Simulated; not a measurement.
# S4Te4, a composed functional: a self-consistent calculation at fixed positions

Program: an electronic-structure code (development build), plane waves with its own PAW datasets. The cell is a known structure type with other elements put in, at an estimated volume. It was generated, and needn't be a real material.

## Input

Lengths are in Å, energies in eV and positions fractional. Keys for the starting density, mixing and convergence are left out.

```yaml
crystal:
  lattice:
    - [-3.968829, 3.968829, 3.449714]
    - [3.968829, -3.968829, 3.449714]
    - [3.968829, 3.968829, -3.449714]
  atoms:
    - { symbol: S, position: [0.25, 0.25, 0.0] }
    - { symbol: S, position: [0.75, 0.75, 0.0] }
    - { symbol: S, position: [0.75, 0.25, 0.5] }
    - { symbol: S, position: [0.25, 0.75, 0.5] }
    - { symbol: Te, position: [0.6784, 0.1784, 0.8568] }
    - { symbol: Te, position: [0.1784, 0.3216, 0.5] }
    - { symbol: Te, position: [0.3216, 0.8216, 0.1432] }
    - { symbol: Te, position: [0.8216, 0.6784, 0.5] }
kpoints:
  mp_grid: { grid: [4, 4, 3], shift: [0.5, 0.5, 0.5] }
magnetization:
  spin_polarized: false
scf:
  occupations: { method: fermi_dirac }
  lower_state_search: "off"
hamiltonian:
  pseudopotentials: { kind: paw }
  xc: { exchange: pbe, correlation: pbe }
basis:
  ecutwfc: 420
```

## Result

- Free energy: -31523.0370 eV per cell, -3940.3796 eV per atom (its zero depends on the PAW datasets)
- Energy extrapolated to zero smearing: -31522.9164 eV per cell
- Valence electrons: 88
- k-points at the start of the run: 16
- Spin: not polarised

Electrons near each atom are the smooth valence density's integral over a sphere (radii in Å: S 1.32, Te 1.40). The spheres may overlap, only waves up to 11 Å⁻¹ are summed, and the values aren't ionic charges.

| Atom | Electrons |
|---|---|
| S 1 | 4.90 |
| S 2 | 4.90 |
| S 3 | 5.21 |
| S 4 | 5.21 |
| Te 5 | 13.85 |
| Te 6 | 13.84 |
| Te 7 | 13.85 |
| Te 8 | 13.84 |

Long-wave Fourier components of the smooth valence density, as its integral over the cell times exp(-iG·r), in electrons:

| h k l | d, Å | Re | Im |
|---|---|---|---|
| 0 0 1 | 5.613 | -9.72 | 0.00 |
| 1 -1 0 | 5.613 | -9.73 | 0.00 |
| 1 -1 1 | 3.969 | -13.4 | 0.00 |
| 1 -1 -1 | 3.969 | -13.4 | 0.00 |
| 1 1 -1 | 3.450 | 28.9 | 0.00 |
| 0 1 1 | 3.156 | 27.4 | 0.00 |
| 0 1 -2 | 3.156 | -27.4 | 0.00 |
| 1 0 1 | 3.156 | -27.4 | 0.00 |
| 1 0 -2 | 3.156 | 27.4 | 0.00 |
| 1 -2 0 | 3.156 | -27.4 | 0.00 |
| 1 -2 1 | 3.156 | 27.4 | 0.00 |
| 2 -1 0 | 3.156 | 27.4 | 0.00 |
| 2 -1 -1 | 3.156 | -27.4 | 0.00 |
| 0 2 -1 | 2.939 | -6.86 | 0.00 |

This state isn't known to be the ground state.
